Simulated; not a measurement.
# Hg2CuHf, HSE06: a self-consistent calculation at fixed positions

Program: an electronic-structure code (development build), plane waves with its own PAW datasets. The cell is strained, with displaced atoms. It was generated, and needn't be a real material.

## Input

Lengths are in Å, energies in eV and positions fractional. Keys for the starting density, mixing and convergence are left out.

```yaml
crystal:
  lattice:
    - [-0.081695, 3.565774, 3.542055]
    - [3.35021, 0.063185, 3.397175]
    - [3.42409, 3.494774, -0.010695]
  atoms:
    - { symbol: Hg, position: [0.977107, 0.040787, 0.992873], spin: 0.0 }
    - { symbol: Hg, position: [0.717889, 0.749073, 0.791531], spin: 0.0 }
    - { symbol: Cu, position: [0.483405, 0.552114, 0.515151], spin: 1.0 }
    - { symbol: Hf, position: [0.246419, 0.286702, 0.209078], spin: 0.0 }
kpoints:
  mp_grid: { grid: [3, 3, 3], shift: [0, 0, 0] }
magnetization:
  spin_polarized: true
scf:
  occupations: { method: fermi_dirac }
hamiltonian:
  pseudopotentials: { kind: paw }
  xc: hse06
basis:
  ecutwfc: 420
```

## Result

The hybrid ran on the mesh above. Its free energy and density were then corrected to a 5×5×5 mesh, by adding the change that a PBE run showed between the two meshes.

- Free energy: -49978.4688 eV per cell, -12494.6172 eV per atom (its zero depends on the PAW datasets)
- Valence electrons: 85
- k-points at the start of the run: 14
- Spin: collinear, with every site's spin moment under 0.01 μB

Electrons near each atom are the smooth valence density's integral over a sphere (radii in Å: Hg 1.40, Cu 1.40, Hf 1.40). The spheres may overlap, only waves up to 11 Å⁻¹ are summed, and the values aren't ionic charges.

| Atom | Electrons |
|---|---|
| Hg 1 | 18.72 |
| Hg 2 | 18.59 |
| Cu 3 | 18.37 |
| Hf 4 | 23.65 |

Long-wave Fourier components of the smooth valence density, as its integral over the cell times exp(-iG·r), in electrons:

| h k l | d, Å | Re | Im |
|---|---|---|---|
| 1 0 0 | 4.117 | -3.71 | -4.86 |
| 0 0 1 | 4.008 | 8.04 | -2.60 |
| 1 1 1 | 3.989 | -2.14 | 9.04 |
| 0 1 0 | 3.894 | -5.45 | -3.00 |
| 1 0 1 | 3.497 | -2.79 | -1.66 |
| 1 1 0 | 3.470 | -3.04 | -3.95 |
| 0 1 1 | 3.425 | -4.42 | -6.31 |
| 2 1 1 | 2.512 | 49.0 | 0.59 |
| 1 0 -1 | 2.495 | 47.3 | 4.83 |
| 1 -1 0 | 2.448 | 45.6 | 15.1 |
| 1 1 2 | 2.446 | 46.0 | -4.22 |
| 0 1 -1 | 2.417 | 44.8 | -10.2 |
| 1 2 1 | 2.385 | 43.7 | -14.0 |
| 2 1 0 | 2.141 | 2.45 | 6.74 |

This state isn't known to be the ground state.
